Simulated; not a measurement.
# Mn2Sn2O6, r2SCAN with spin-orbit coupling: a self-consistent calculation at fixed positions

Program: an electronic-structure code (development build), plane waves with its own PAW datasets. The cell is strained, with displaced atoms. It was generated, and needn't be a real material.

## Input

Lengths are in Å, energies in eV and positions fractional. Keys for the starting density, mixing and convergence are left out.

```yaml
crystal:
  lattice:
    - [0.044393, -3.121518, 4.467108]
    - [2.563955, -1.695396, -4.396808]
    - [3.236789, 1.597699, 4.387496]
  atoms:
    - { symbol: Mn, position: [0.641203, 0.36218, 0.085675] }
    - { symbol: Mn, position: [0.337103, 0.642584, 0.926822] }
    - { symbol: Sn, position: [0.852473, 0.141518, 0.454406] }
    - { symbol: Sn, position: [0.146532, 0.839057, 0.545558] }
    - { symbol: O, position: [0.040528, 0.545261, 0.740461] }
    - { symbol: O, position: [0.444218, 0.225017, 0.740237] }
    - { symbol: O, position: [0.780096, 0.956613, 0.731551] }
    - { symbol: O, position: [0.948697, 0.446573, 0.25655] }
    - { symbol: O, position: [0.56292, 0.788044, 0.259759] }
    - { symbol: O, position: [0.227167, 0.033856, 0.244832] }
kpoints:
  mp_grid: { grid: [4, 4, 4], shift: [0.0, 0.0, 0.5] }
magnetization:
  noncollinear: true
  spin_orbit: true
scf:
  occupations: { method: fermi_dirac }
hamiltonian:
  pseudopotentials: { kind: paw_fr }
  xc: r2scan
basis:
  ecutwfc: 500
```

## Result

- Free energy: -23269.4563 eV per cell, -2326.9456 eV per atom (its zero depends on the PAW datasets)
- Energy extrapolated to zero smearing: -23269.2645 eV per cell
- Valence electrons: 94
- k-points at the start of the run: 32
- Spin: spinor wavefunctions, with every site's spin moment under 0.01 μB

Electrons near each atom are the smooth valence density's integral over a sphere (radii in Å: Mn 1.40, Sn 1.40, O 0.95). The spheres may overlap, only waves up to 11 Å⁻¹ are summed, and the values aren't ionic charges.

| Atom | Electrons |
|---|---|
| Mn 1 | 14.13 |
| Mn 2 | 14.16 |
| Sn 3 | 12.67 |
| Sn 4 | 12.58 |
| O 5 | 5.74 |
| O 6 | 5.67 |
| O 7 | 5.76 |
| O 8 | 5.71 |
| O 9 | 5.71 |
| O 10 | 5.73 |

Long-wave Fourier components of the smooth valence density, as the integral over the cell of the density times exp(-iG·r), in electrons:

| h k l | d, Å | Re | Im |
|---|---|---|---|
| 0 0 1 | 4.790 | -0.08 | -0.91 |
| 0 1 0 | 4.494 | -1.40 | 0.92 |
| 1 0 0 | 4.493 | 0.28 | -0.40 |
| 1 -1 1 | 4.418 | -4.40 | -1.40 |
| 1 0 1 | 4.003 | -13.1 | -0.64 |
| 1 -1 0 | 3.933 | -16.3 | -0.45 |
| 0 1 -1 | 3.870 | -15.2 | -0.12 |
| 0 1 1 | 2.894 | -27.2 | -0.42 |
| 1 0 -1 | 2.842 | -27.3 | -2.84 |
| 1 -1 2 | 2.829 | -27.4 | 0.50 |
| 1 1 0 | 2.737 | 22.2 | 1.87 |
| 2 -1 1 | 2.724 | 20.9 | 1.30 |
| 1 -2 1 | 2.682 | 23.5 | -0.52 |
| 1 0 2 | 2.481 | 6.43 | -0.72 |

A later search on this cell and these settings reached a lower state, so the state above isn't the ground state.
